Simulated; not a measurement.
# Nb3Mn3Si3, a composed functional: a self-consistent calculation at fixed positions

Program: an electronic-structure code (development build), plane waves with its own PAW datasets. The cell is strained, with displaced atoms. It was generated, and needn't be a real material.

## Input

Lengths are in Å, energies in eV and positions fractional. Keys for the starting density, mixing and convergence are left out.

```yaml
crystal:
  lattice:
    - [6.528969, 0.091311, -0.054213]
    - [-3.185407, 5.24622, -0.059537]
    - [-0.030021, -0.055403, 3.653828]
  atoms:
    - { symbol: Nb, position: [0.57988, 0.002861, 0.509761] }
    - { symbol: Nb, position: [0.422695, 0.416728, 0.49207] }
    - { symbol: Nb, position: [0.990055, 0.586662, 0.506801] }
    - { symbol: Mn, position: [0.254663, 0.018922, 0.972205] }
    - { symbol: Mn, position: [0.754133, 0.745883, 0.018854] }
    - { symbol: Mn, position: [0.005364, 0.237062, 0.991575] }
    - { symbol: Si, position: [0.333547, 0.666235, 0.996482] }
    - { symbol: Si, position: [0.676661, 0.340281, 0.98577] }
    - { symbol: Si, position: [0.01148, 0.994611, 0.51147] }
kpoints:
  mp_grid: { grid: [2, 2, 3], shift: [0, 0, 0] }
magnetization:
  spin_polarized: false
scf:
  occupations: { method: methfessel_paxton, width: 0.0893 }
hamiltonian:
  pseudopotentials: { kind: paw }
  xc:
    exchange: hjs_pbesol
    correlation: pbesol
    exx: { coeff: 0.151, omega: 0.203 }
basis:
  ecutwfc: 420
```

## Result

The hybrid ran on the mesh above. Its free energy and density were then corrected to a 3×4×5 mesh, by adding the change that a PBEsol run showed between the two meshes.

- Free energy: -27013.0052 eV per cell, -3001.4450 eV per atom (its zero depends on the PAW datasets)
- Valence electrons: 96
- k-points at the start of the run: 8
- Spin: not polarised

Electrons near each atom are the smooth valence density's integral over a sphere (radii in Å: Nb 1.40, Mn 1.40, Si 1.40). The spheres may overlap, only waves up to 11 Å⁻¹ are summed, and the values aren't ionic charges.

| Atom | Electrons |
|---|---|
| Nb 1 | 11.37 |
| Nb 2 | 11.40 |
| Nb 3 | 11.42 |
| Mn 4 | 15.06 |
| Mn 5 | 15.04 |
| Mn 6 | 14.98 |
| Si 7 | 3.90 |
| Si 8 | 4.11 |
| Si 9 | 4.18 |

Long-wave Fourier components of the smooth valence density, as its integral over the cell times exp(-iG·r), in electrons:

| h k l | d, Å | Re | Im |
|---|---|---|---|
| 1 0 0 | 5.626 | 5.43 | 0.25 |
| 1 -1 0 | 5.484 | 8.58 | -2.51 |
| 0 1 0 | 5.288 | 6.30 | -1.39 |
| 0 0 1 | 3.652 | 11.8 | 2.07 |
| 2 -1 0 | 3.263 | -12.7 | 6.82 |
| 1 1 0 | 3.140 | -16.7 | -8.78 |
| 1 0 -1 | 3.107 | 10.9 | -1.43 |
| 1 -2 0 | 3.066 | -14.8 | -5.93 |
| 0 1 -1 | 3.050 | 11.7 | -3.71 |
| 1 -1 1 | 3.044 | 16.4 | -1.26 |
| 1 -1 -1 | 3.036 | 13.9 | 2.68 |
| 1 0 1 | 3.022 | 16.1 | 0.07 |
| 0 1 1 | 2.962 | 15.1 | 1.11 |
| 2 0 0 | 2.813 | 2.95 | 1.04 |

This state isn't known to be the ground state.
